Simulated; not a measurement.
# O4Se4TiGd4, PBE: a self-consistent calculation at fixed positions

Program: an electronic-structure code (development build), plane waves with its own PAW datasets. The cell is strained, with displaced atoms. It was generated, and needn't be a real material.

## Input

Lengths are in Å, energies in eV and positions fractional. Keys for the starting density, mixing and convergence are left out.

```yaml
crystal:
  lattice:
    - [-0.022942, 3.839886, -0.001089]
    - [8.081473, -1.968095, -0.072626]
    - [-3.429679, 1.943293, -8.594098]
  atoms:
    - { symbol: O, position: [0.307649, 0.040481, 0.40508] }
    - { symbol: O, position: [0.681734, 0.953723, 0.582869] }
    - { symbol: Se, position: [0.621222, 0.23413, 0.988427] }
    - { symbol: Se, position: [0.369633, 0.765676, 0.014415] }
    - { symbol: Se, position: [0.118855, 0.604689, 0.373915] }
    - { symbol: Se, position: [0.871681, 0.404299, 0.637103] }
    - { symbol: Ti, position: [0.99585, 0.007072, 0.012372] }
    - { symbol: Gd, position: [0.446197, 0.286592, 0.340215] }
    - { symbol: Gd, position: [0.531171, 0.728654, 0.677617] }
    - { symbol: O, position: [0.961055, 0.125618, 0.218429] }
    - { symbol: O, position: [0.047367, 0.881953, 0.781529] }
    - { symbol: Gd, position: [0.766061, 0.87232, 0.324533] }
    - { symbol: Gd, position: [0.209958, 0.122439, 0.680979] }
kpoints:
  mp_grid: { grid: [5, 3, 2], shift: [0.0, 0.5, 0.5] }
magnetization:
  spin_polarized: false
scf:
  occupations: { method: fermi_dirac }
  lower_state_search: "off"
hamiltonian:
  pseudopotentials: { kind: paw }
  xc: pbe
basis:
  ecutwfc: 420
```

## Result

- Free energy: -63968.5133 eV per cell, -4920.6549 eV per atom (its zero depends on the PAW datasets)
- Energy extrapolated to zero smearing: -63966.9054 eV per cell
- Valence electrons: 172
- k-points at the start of the run: 15
- Spin: not polarised

Electrons near each atom are the smooth valence density's integral over a sphere (radii in Å: O 0.95, Se 1.40, Ti 1.40, Gd 1.40). The spheres may overlap, only waves up to 11 Å⁻¹ are summed, and the values aren't ionic charges.

| Atom | Electrons |
|---|---|
| O 1 | 5.66 |
| O 2 | 5.68 |
| Se 3 | 14.99 |
| Se 4 | 14.99 |
| Se 5 | 15.00 |
| Se 6 | 14.99 |
| Ti 7 | 11.33 |
| Gd 8 | 15.84 |
| Gd 9 | 15.86 |
| O 10 | 5.74 |
| O 11 | 5.69 |
| Gd 12 | 15.85 |
| Gd 13 | 15.80 |

Long-wave Fourier components of the smooth valence density, as its integral over the cell times exp(-iG·r), in electrons:

| h k l | d, Å | Re | Im |
|---|---|---|---|
| 0 0 1 | 8.624 | -17.4 | 0.38 |
| 0 1 0 | 7.525 | 26.0 | 0.89 |
| 0 1 -1 | 7.076 | 16.3 | -0.47 |
| 0 1 1 | 4.866 | 12.4 | -1.07 |
| 0 1 -2 | 4.509 | 5.52 | 0.51 |
| 0 0 2 | 4.312 | -2.78 | 0.78 |
| 0 2 -1 | 4.022 | -17.9 | -2.41 |
| 0 2 0 | 3.763 | -22.2 | 1.34 |
| 1 -1 1 | 3.716 | -5.66 | -1.58 |
| 1 0 0 | 3.696 | -4.93 | -1.52 |
| 1 -1 0 | 3.580 | -0.93 | 0.99 |
| 1 0 1 | 3.564 | -6.55 | 0.34 |
| 0 2 -2 | 3.538 | 0.44 | 1.19 |
| 0 1 2 | 3.267 | -2.65 | -2.64 |

This state isn't known to be the ground state.
